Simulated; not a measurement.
# YIr2Si2, HSE06: a self-consistent calculation at fixed positions

Program: an electronic-structure code (development build), plane waves with its own PAW datasets. The cell matches entry 1538248 of the Crystallography Open Database, at 1.030 times its volume per atom.

## Input

Lengths are in Å, energies in eV and positions fractional. Keys for the starting density, mixing and convergence are left out.

```yaml
crystal:
  lattice:
    - [0.0, 4.090733, 0.0]
    - [4.090733, 0.0, 0.0]
    - [2.045366, 2.045366, -5.00231]
  atoms:
    - { symbol: "Y", position: [0.0, 0.0, 0.0] }
    - { symbol: Ir, position: [0.75, 0.25, 0.5] }
    - { symbol: Ir, position: [0.25, 0.75, 0.5] }
    - { symbol: Si, position: [0.375, 0.375, 0.25] }
    - { symbol: Si, position: [0.625, 0.625, 0.75] }
kpoints:
  mp_grid: { grid: [3, 3, 2], shift: [0, 0, 0] }
magnetization:
  spin_polarized: false
scf:
  occupations: { method: fermi_dirac }
hamiltonian:
  pseudopotentials: { kind: paw }
  xc: hse06
basis:
  ecutwfc: 420
```

## Result

The hybrid ran on the mesh above. Its free energy and density were then corrected to a 5×5×4 mesh, by adding the change that a PBE run showed between the two meshes.

- Free energy: -29003.8963 eV per cell, -5800.7793 eV per atom (its zero depends on the PAW datasets)
- Valence electrons: 53
- k-points at the start of the run: 8
- Spin: not polarised

Electrons near each atom are the smooth valence density's integral over a sphere (radii in Å: Y 1.40, Ir 1.40, Si 1.40). The spheres may overlap, only waves up to 11 Å⁻¹ are summed, and the values aren't ionic charges.

| Atom | Electrons |
|---|---|
| Y 1 | 8.79 |
| Ir 2 | 16.30 |
| Ir 3 | 16.30 |
| Si 4 | 4.01 |
| Si 5 | 4.01 |

Long-wave Fourier components of the smooth valence density, as its integral over the cell times exp(-iG·r), in electrons:

| h k l | d, Å | Re | Im |
|---|---|---|---|
| 0 0 1 | 5.002 | -19.8 | 0.00 |
| 0 1 0 | 3.786 | 4.05 | 0.00 |
| 1 0 0 | 3.786 | 4.05 | 0.00 |
| 1 0 1 | 3.786 | 4.05 | 0.00 |
| 0 1 1 | 3.786 | 4.05 | 0.00 |
| 1 1 1 | 2.893 | -12.4 | 0.00 |
| 1 -1 0 | 2.893 | -12.4 | 0.00 |
| 0 1 -1 | 2.585 | 5.17 | 0.00 |
| 1 0 -1 | 2.585 | 5.17 | 0.00 |
| 0 1 2 | 2.585 | 5.17 | 0.00 |
| 1 0 2 | 2.585 | 5.17 | 0.00 |
| 1 1 0 | 2.504 | 20.2 | 0.00 |
| 1 1 2 | 2.504 | 20.2 | 0.00 |
| 1 -1 1 | 2.504 | 20.2 | 0.00 |

This state isn't known to be the ground state.
